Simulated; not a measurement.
# Ir4Sb4S4, PBE: a self-consistent calculation at fixed positions

Program: an electronic-structure code (development build), plane waves with its own PAW datasets. The cell is a crystal's, with a point defect. It was generated, and needn't be a real material.

## Input

Lengths are in Å, energies in eV and positions fractional. Keys for the starting density, mixing and convergence are left out.

```yaml
crystal:
  lattice:
    - [6.109147, 0.022641, -0.004772]
    - [0.022641, 5.926278, 0.089917]
    - [-0.004772, 0.089917, 6.022931]
  atoms:
    - { symbol: Ir, position: [0.955399, 0.253322, 0.995294] }
    - { symbol: Ir, position: [0.963856, 0.74, 0.506445] }
    - { symbol: Ir, position: [0.49228, 0.244236, 0.503974] }
    - { symbol: Ir, position: [0.493867, 0.744722, 0.000832] }
    - { symbol: Sb, position: [0.36597, 0.618521, 0.371249] }
    - { symbol: Sb, position: [0.616192, 0.358339, 0.858486] }
    - { symbol: S, position: [0.120614, 0.622184, 0.846169] }
    - { symbol: Sb, position: [0.875578, 0.364817, 0.37616] }
    - { symbol: S, position: [0.645549, 0.881072, 0.620171] }
    - { symbol: Sb, position: [0.400325, 0.101158, 0.138194] }
    - { symbol: S, position: [0.880818, 0.864423, 0.134494] }
    - { symbol: S, position: [0.128988, 0.114271, 0.610665] }
kpoints:
  mp_grid: { grid: [3, 3, 3], shift: [0.5, 0.5, 0.0] }
magnetization:
  spin_polarized: false
scf:
  occupations: { method: fermi_dirac }
  lower_state_search: "off"
hamiltonian:
  pseudopotentials: { kind: paw }
  xc: pbe
basis:
  ecutwfc: 420
```

## Result

- Free energy: -77286.7508 eV per cell, -6440.5626 eV per atom (its zero depends on the PAW datasets)
- Energy extrapolated to zero smearing: -77286.6756 eV per cell
- Valence electrons: 152
- k-points at the start of the run: 14
- Spin: not polarised

Electrons near each atom are the smooth valence density's integral over a sphere (radii in Å: Ir 1.40, Sb 1.40, S 1.32). The spheres may overlap, only waves up to 11 Å⁻¹ are summed, and the values aren't ionic charges.

| Atom | Electrons |
|---|---|
| Ir 1 | 16.24 |
| Ir 2 | 16.37 |
| Ir 3 | 16.58 |
| Ir 4 | 16.27 |
| Sb 5 | 13.39 |
| Sb 6 | 13.79 |
| S 7 | 5.32 |
| Sb 8 | 13.48 |
| S 9 | 5.56 |
| Sb 10 | 13.58 |
| S 11 | 5.31 |
| S 12 | 5.39 |

Long-wave Fourier components of the smooth valence density, as its integral over the cell times exp(-iG·r), in electrons:

| h k l | d, Å | Re | Im |
|---|---|---|---|
| 1 0 0 | 6.109 | -13.0 | 6.96 |
| 0 0 1 | 6.021 | -2.81 | -9.95 |
| 0 1 0 | 5.924 | -9.91 | -11.5 |
| 1 0 -1 | 4.292 | -0.97 | 0.39 |
| 0 1 1 | 4.288 | 9.05 | -7.05 |
| 1 0 1 | 4.285 | -16.2 | 2.78 |
| 1 1 0 | 4.269 | 7.14 | -3.74 |
| 1 -1 0 | 4.237 | -12.6 | -7.28 |
| 0 1 -1 | 4.161 | 6.35 | -3.76 |
| 1 1 1 | 3.517 | -3.93 | -25.8 |
| 1 -1 -1 | 3.503 | -9.39 | 16.4 |
| 1 1 -1 | 3.449 | 8.89 | -36.2 |
| 1 -1 1 | 3.429 | 3.43 | 28.5 |
| 2 0 0 | 3.054 | 40.4 | 23.9 |

This state isn't known to be the ground state.
